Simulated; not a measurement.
# O4Tb2, r2SCAN: a self-consistent calculation at fixed positions

Program: an electronic-structure code (development build), plane waves with its own PAW datasets. The cell matches entry 4124781 of the Crystallography Open Database, at 1.011 times its volume per atom.

## Input

Lengths are in Å, energies in eV and positions fractional. Keys for the starting density, mixing and convergence are left out.

```yaml
crystal:
  lattice:
    - [2.61577942, 2.61577942, 5.23155884]
    - [-2.61577942, 2.61577942, 0.0]
    - [2.61577942, 2.61577942, 0.0]
  atoms:
    - { symbol: O, position: [0.25, 0.0, 0.25] }
    - { symbol: O, position: [0.75, 0.5, 0.25] }
    - { symbol: O, position: [0.25, 0.5, 0.75] }
    - { symbol: O, position: [0.75, 0.0, 0.75] }
    - { symbol: Tb, position: [0.0, 0.0, 0.0] }
    - { symbol: Tb, position: [0.5, 0.5, 0.0] }
kpoints:
  mp_grid: { grid: [4, 5, 6], shift: [0.5, 0.5, 0.0] }
magnetization:
  spin_polarized: true
scf:
  occupations: { method: methfessel_paxton, width: 0.012 }
hamiltonian:
  pseudopotentials: { kind: paw }
  xc: r2scan
basis:
  ecutwfc: 500
```

## Result

- Free energy: -22198.0403 eV per cell, -3699.6734 eV per atom (its zero depends on the PAW datasets)
- Energy extrapolated to zero smearing: -22198.0403 eV per cell
- Valence electrons: 62
- k-points at the start of the run: 60 (the crystal's symmetry wasn't imposed)
- Spin: collinear
- Total spin moment of the cell: about 0.0 μB

Electrons near each atom are the smooth valence density's integral over a sphere (radii in Å: O 0.95, Tb 1.40). The spheres may overlap, only waves up to 11 Å⁻¹ are summed, and the values aren't ionic charges. The spin moments are the program's own, from other spheres that don't overlap.

| Atom | Electrons | Spin moment, μB |
|---|---|---|
| O 1 | 5.77 | 0.00 |
| O 2 | 5.77 | 0.00 |
| O 3 | 5.77 | 0.00 |
| O 4 | 5.77 | 0.00 |
| Tb 5 | 16.85 | -6.41 |
| Tb 6 | 16.85 | 6.41 |

Long-wave Fourier components of the smooth valence density, as its integral over the cell times exp(-iG·r), in electrons:

| h k l | d, Å | Re | Im |
|---|---|---|---|
| 0 0 1 | 3.020 | 22.9 | 0.00 |
| 1 1 0 | 3.020 | 22.9 | 0.00 |
| 1 -1 0 | 3.020 | 22.9 | 0.00 |
| 2 0 1 | 3.020 | 22.9 | 0.00 |
| 1 1 1 | 2.616 | 3.68 | 0.00 |
| 1 -1 1 | 2.616 | 3.68 | 0.00 |
| 2 0 0 | 2.616 | 3.68 | 0.00 |
| 0 2 0 | 1.850 | 24.1 | 0.00 |
| 1 1 -1 | 1.850 | 24.1 | 0.00 |
| 1 -1 -1 | 1.850 | 24.1 | 0.00 |
| 2 0 2 | 1.850 | 24.1 | 0.00 |
| 3 1 1 | 1.850 | 24.1 | 0.00 |
| 3 -1 1 | 1.850 | 24.1 | 0.00 |
| 0 2 1 | 1.577 | 9.96 | 0.00 |

This state isn't known to be the ground state. An open f shell has many self-consistent states, and a run often ends in a higher one.
